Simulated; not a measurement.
# Cr2K2Li4O4, r2SCAN +U: a self-consistent calculation at fixed positions

Program: an electronic-structure code (development build), plane waves with its own PAW datasets. The cell is a known structure type with other elements put in, at an estimated volume. It was generated, and needn't be a real material.

## Input

Lengths are in Å, energies in eV and positions fractional. Keys for the starting density, mixing and convergence are left out.

```yaml
crystal:
  lattice:
    - [4.10407617, 4.10407617, 0.0]
    - [6.15611374, 2.05203758, -5.16495143]
    - [2.05203758, 6.15611374, -5.16495143]
  atoms:
    - { symbol: Cr, position: [0.0, 0.0, 0.0] }
    - { symbol: Cr, position: [0.5, 0.5, 0.5] }
    - { symbol: K, position: [0.162, 0.419, 0.419] }
    - { symbol: K, position: [0.662, 0.919, 0.919] }
    - { symbol: Li, position: [0.282, 0.484, 0.984] }
    - { symbol: Li, position: [0.782, 0.984, 0.484] }
    - { symbol: Li, position: [0.282, 0.984, 0.484] }
    - { symbol: Li, position: [0.782, 0.484, 0.984] }
    - { symbol: O, position: [0.166, 0.667, 0.667] }
    - { symbol: O, position: [0.666, 0.167, 0.167] }
    - { symbol: O, position: [0.318, 0.841, 0.841] }
    - { symbol: O, position: [0.818, 0.341, 0.341] }
kpoints:
  mp_grid: { grid: [5, 4, 4], shift: [0.5, 0.5, 0.5] }
magnetization:
  spin_polarized: true
scf:
  occupations: { method: fermi_dirac }
hamiltonian:
  pseudopotentials: { kind: paw }
  xc: r2scan
  hubbard:
    projectors: all-electron-ortho-atomic
    sites: [{ species: Cr, l: d, u_eff: 6.03 }]
basis:
  ecutwfc: 500
```

## Result

- Free energy: -12942.4702 eV per cell, -1078.5392 eV per atom (its zero depends on the PAW datasets)
- Energy extrapolated to zero smearing: -12942.4680 eV per cell
- Valence electrons: 82
- k-points at the start of the run: 40 (the crystal's symmetry wasn't imposed)
- Spin: collinear
- Total spin moment of the cell: about 0.0 μB

Electrons near each atom are the smooth valence density's integral over a sphere (radii in Å: Cr 1.40, K 1.40, Li 1.40, O 0.95). The spheres may overlap, only waves up to 11 Å⁻¹ are summed, and the values aren't ionic charges. The spin moments are the program's own, from other spheres that don't overlap.

| Atom | Electrons | Spin moment, μB |
|---|---|---|
| Cr 1 | 14.88 | -2.63 |
| Cr 2 | 14.88 | 2.63 |
| K 3 | 7.95 | 0.00 |
| K 4 | 7.95 | 0.00 |
| Li 5 | 2.79 | 0.00 |
| Li 6 | 2.79 | 0.00 |
| Li 7 | 2.79 | 0.00 |
| Li 8 | 2.79 | 0.00 |
| O 9 | 5.79 | -0.01 |
| O 10 | 5.79 | 0.01 |
| O 11 | 5.83 | 0.03 |
| O 12 | 5.83 | -0.03 |

Long-wave Fourier components of the smooth valence density, as its integral over the cell times exp(-iG·r), in electrons:

| h k l | d, Å | Re | Im |
|---|---|---|---|
| 0 1 1 | 5.165 | 11.5 | 10.6 |
| 1 0 1 | 3.814 | 21.8 | 6.21 |
| 1 1 0 | 3.814 | 21.8 | 6.21 |
| 1 1 2 | 3.814 | 21.8 | -6.21 |
| 1 2 1 | 3.814 | 21.8 | -6.21 |
| 2 2 2 | 2.902 | 39.0 | 0.00 |
| 0 1 -1 | 2.902 | 39.0 | 0.00 |
| 1 0 -1 | 2.638 | 0.28 | 7.58 |
| 1 -1 0 | 2.638 | 0.28 | 7.58 |
| 1 2 3 | 2.638 | 0.28 | -7.58 |
| 1 3 2 | 2.638 | 0.28 | -7.58 |
| 0 2 2 | 2.583 | 10.3 | 11.4 |
| 2 1 1 | 2.530 | 20.4 | -8.96 |
| 0 0 2 | 2.530 | 20.4 | 8.96 |

This state isn't known to be the ground state.
